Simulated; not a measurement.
# Dy2Au4, PBE: a self-consistent calculation at fixed positions

Program: an electronic-structure code (development build), plane waves with its own PAW datasets. The cell is strained, with displaced atoms. It was generated, and needn't be a real material.

## Input

Lengths are in Å, energies in eV and positions fractional. Keys for the starting density, mixing and convergence are left out.

```yaml
crystal:
  lattice:
    - [-1.917948, 1.943909, 4.628402]
    - [3.748164, -0.059111, -0.011786]
    - [1.799727, 5.647643, -4.601282]
  atoms:
    - { symbol: Dy, position: [0.991558, 0.974261, 0.998965] }
    - { symbol: Dy, position: [0.532012, 0.03145, 0.499121] }
    - { symbol: Au, position: [0.496572, 0.284795, 0.824473] }
    - { symbol: Au, position: [0.941744, 0.306818, 0.337891] }
    - { symbol: Au, position: [0.999128, 0.676562, 0.62697] }
    - { symbol: Au, position: [0.530991, 0.713743, 0.171929] }
kpoints:
  mp_grid: { grid: [4, 5, 3], shift: [0.5, 0.5, 0.0] }
magnetization:
  spin_polarized: false
scf:
  occupations: { method: fermi_dirac }
  lower_state_search: "off"
hamiltonian:
  pseudopotentials: { kind: paw }
  xc: pbe
basis:
  ecutwfc: 420
```

## Result

- Free energy: -73804.6683 eV per cell, -12300.7780 eV per atom (its zero depends on the PAW datasets)
- Energy extrapolated to zero smearing: -73803.8545 eV per cell
- Valence electrons: 116
- k-points at the start of the run: 30
- Spin: not polarised

Electrons near each atom are the smooth valence density's integral over a sphere (radii in Å: Dy 1.40, Au 1.40). The spheres may overlap, only waves up to 11 Å⁻¹ are summed, and the values aren't ionic charges.

| Atom | Electrons |
|---|---|
| Dy 1 | 17.86 |
| Dy 2 | 18.02 |
| Au 3 | 17.83 |
| Au 4 | 17.97 |
| Au 5 | 17.90 |
| Au 6 | 17.90 |

Long-wave Fourier components of the smooth valence density, as its integral over the cell times exp(-iG·r), in electrons:

| h k l | d, Å | Re | Im |
|---|---|---|---|
| 0 0 1 | 7.002 | -5.21 | -2.13 |
| 1 0 0 | 4.796 | -0.48 | 12.5 |
| 1 0 -1 | 4.616 | -8.19 | -2.62 |
| 1 0 1 | 3.518 | 6.33 | -4.78 |
| 0 0 2 | 3.501 | 6.44 | -1.43 |
| 1 -1 -1 | 3.479 | 1.41 | -0.06 |
| 0 1 0 | 3.464 | 11.0 | -1.08 |
| 1 -1 0 | 3.351 | -5.95 | -4.09 |
| 1 0 -2 | 3.311 | 10.9 | 2.12 |
| 0 1 1 | 3.265 | 7.38 | 3.18 |
| 0 1 -1 | 2.967 | 0.09 | 3.37 |
| 1 -1 -2 | 2.924 | -0.45 | -0.68 |
| 1 -1 1 | 2.709 | 64.9 | 2.26 |
| 0 1 2 | 2.625 | 61.0 | 5.85 |

This state isn't known to be the ground state.
